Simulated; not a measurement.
# PbAg2As2, r2SCAN: a self-consistent calculation at fixed positions

Program: an electronic-structure code (development build), plane waves with its own PAW datasets. The cell is a known structure type with other elements put in, then strained and with its atoms displaced. It was generated, and needn't be a real material.

## Input

Lengths are in Å, energies in eV and positions fractional. Keys for the starting density, mixing and convergence are left out.

```yaml
crystal:
  lattice:
    - [-0.046096, 4.631956, 0.007364]
    - [4.631057, -0.046096, -0.020298]
    - [2.316444, 2.284236, -5.467933]
  atoms:
    - { symbol: Pb, position: [0.036526, 0.0288, 0.987416] }
    - { symbol: Ag, position: [0.754696, 0.271651, 0.507911] }
    - { symbol: Ag, position: [0.240256, 0.762094, 0.50554] }
    - { symbol: As, position: [0.376753, 0.396472, 0.246178] }
    - { symbol: As, position: [0.665843, 0.654751, 0.743751] }
kpoints:
  mp_grid: { grid: [4, 4, 4], shift: [0.5, 0.0, 0.0] }
magnetization:
  spin_polarized: false
scf:
  occupations: { method: fermi_dirac }
  lower_state_search: "off"
hamiltonian:
  pseudopotentials: { kind: paw }
  xc: r2scan
basis:
  ecutwfc: 500
```

## Result

- Free energy: -36857.1224 eV per cell, -7371.4245 eV per atom (its zero depends on the PAW datasets)
- Energy extrapolated to zero smearing: -36857.0960 eV per cell
- Valence electrons: 82
- k-points at the start of the run: 32
- Spin: not polarised

Electrons near each atom are the smooth valence density's integral over a sphere (radii in Å: Pb 1.40, Ag 1.40, As 1.40). The spheres may overlap, only waves up to 11 Å⁻¹ are summed, and the values aren't ionic charges.

| Atom | Electrons |
|---|---|
| Pb 1 | 11.77 |
| Ag 2 | 18.09 |
| Ag 3 | 18.10 |
| As 4 | 13.94 |
| As 5 | 14.02 |

Long-wave Fourier components of the smooth valence density, as its integral over the cell times exp(-iG·r), in electrons:

| h k l | d, Å | Re | Im |
|---|---|---|---|
| 0 0 1 | 5.461 | -22.2 | 2.27 |
| 0 1 1 | 4.276 | -6.32 | 1.08 |
| 1 0 0 | 4.269 | -3.77 | -0.23 |
| 1 0 1 | 4.259 | -10.7 | 0.50 |
| 0 1 0 | 4.250 | -7.65 | 0.98 |
| 1 -1 0 | 3.308 | 2.53 | -3.11 |
| 1 1 1 | 3.242 | 1.33 | -4.52 |
| 0 1 2 | 2.874 | 19.6 | -1.29 |
| 1 0 -1 | 2.866 | 21.1 | -4.74 |
| 1 0 2 | 2.858 | 20.6 | -1.45 |
| 0 1 -1 | 2.850 | 21.3 | -4.56 |
| 1 -1 -1 | 2.840 | 28.9 | 3.10 |
| 1 -1 1 | 2.819 | 32.7 | 2.24 |
| 1 1 2 | 2.793 | 32.6 | -6.43 |

This state isn't known to be the ground state.
